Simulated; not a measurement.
# YSe, PBE0: a self-consistent calculation at fixed positions

Program: an electronic-structure code (development build), plane waves with its own PAW datasets. The cell is a known structure type with other elements put in, then strained and with its atoms displaced. It was generated, and needn't be a real material.

## Input

Lengths are in Å, energies in eV and positions fractional. Keys for the starting density, mixing and convergence are left out.

```yaml
crystal:
  lattice:
    - [0.039775, 2.883678, 2.855785]
    - [2.979158, -0.033877, 2.929437]
    - [2.965663, 2.943834, -0.020381]
  atoms:
    - { symbol: "Y", position: [0.989324, 0.063122, 0.027972] }
    - { symbol: Se, position: [0.471248, 0.460771, 0.54645] }
kpoints:
  mp_grid: { grid: [3, 3, 3], shift: [0, 0, 0] }
magnetization:
  spin_polarized: false
scf:
  occupations: { method: fermi_dirac }
hamiltonian:
  pseudopotentials: { kind: paw }
  xc: pbe0
basis:
  ecutwfc: 420
```

## Result

The hybrid ran on the mesh above. Its free energy and density were then corrected to a 5×5×5 mesh, by adding the change that a PBE run showed between the two meshes.

- Free energy: -9324.5738 eV per cell, -4662.2869 eV per atom (its zero depends on the PAW datasets)
- Valence electrons: 27
- k-points at the start of the run: 14
- Spin: not polarised

Electrons near each atom are the smooth valence density's integral over a sphere (radii in Å: Y 1.40, Se 1.40). The spheres may overlap, only waves up to 11 Å⁻¹ are summed, and the values aren't ionic charges.

| Atom | Electrons |
|---|---|
| Y 1 | 8.92 |
| Se 2 | 15.27 |

Long-wave Fourier components of the smooth valence density, as its integral over the cell times exp(-iG·r), in electrons:

| h k l | d, Å | Re | Im |
|---|---|---|---|
| 0 1 0 | 3.428 | -5.92 | -5.28 |
| 0 0 1 | 3.407 | -5.45 | 2.37 |
| 1 1 1 | 3.375 | -6.44 | -4.51 |
| 1 0 0 | 3.314 | -5.68 | -1.71 |
| 0 1 1 | 2.952 | 15.1 | -3.28 |
| 1 0 1 | 2.929 | 15.7 | -1.74 |
| 1 1 0 | 2.901 | 14.4 | 2.78 |
| 0 1 -1 | 2.096 | 10.0 | 3.51 |
| 1 1 2 | 2.089 | 10.4 | -3.22 |
| 1 2 1 | 2.089 | 9.48 | 0.62 |
| 1 -1 0 | 2.070 | 10.8 | 0.83 |
| 1 0 -1 | 2.050 | 9.91 | 4.33 |
| 2 1 1 | 2.029 | 10.1 | 1.23 |
| 0 2 1 | 1.786 | -5.44 | -3.22 |

This state isn't known to be the ground state.
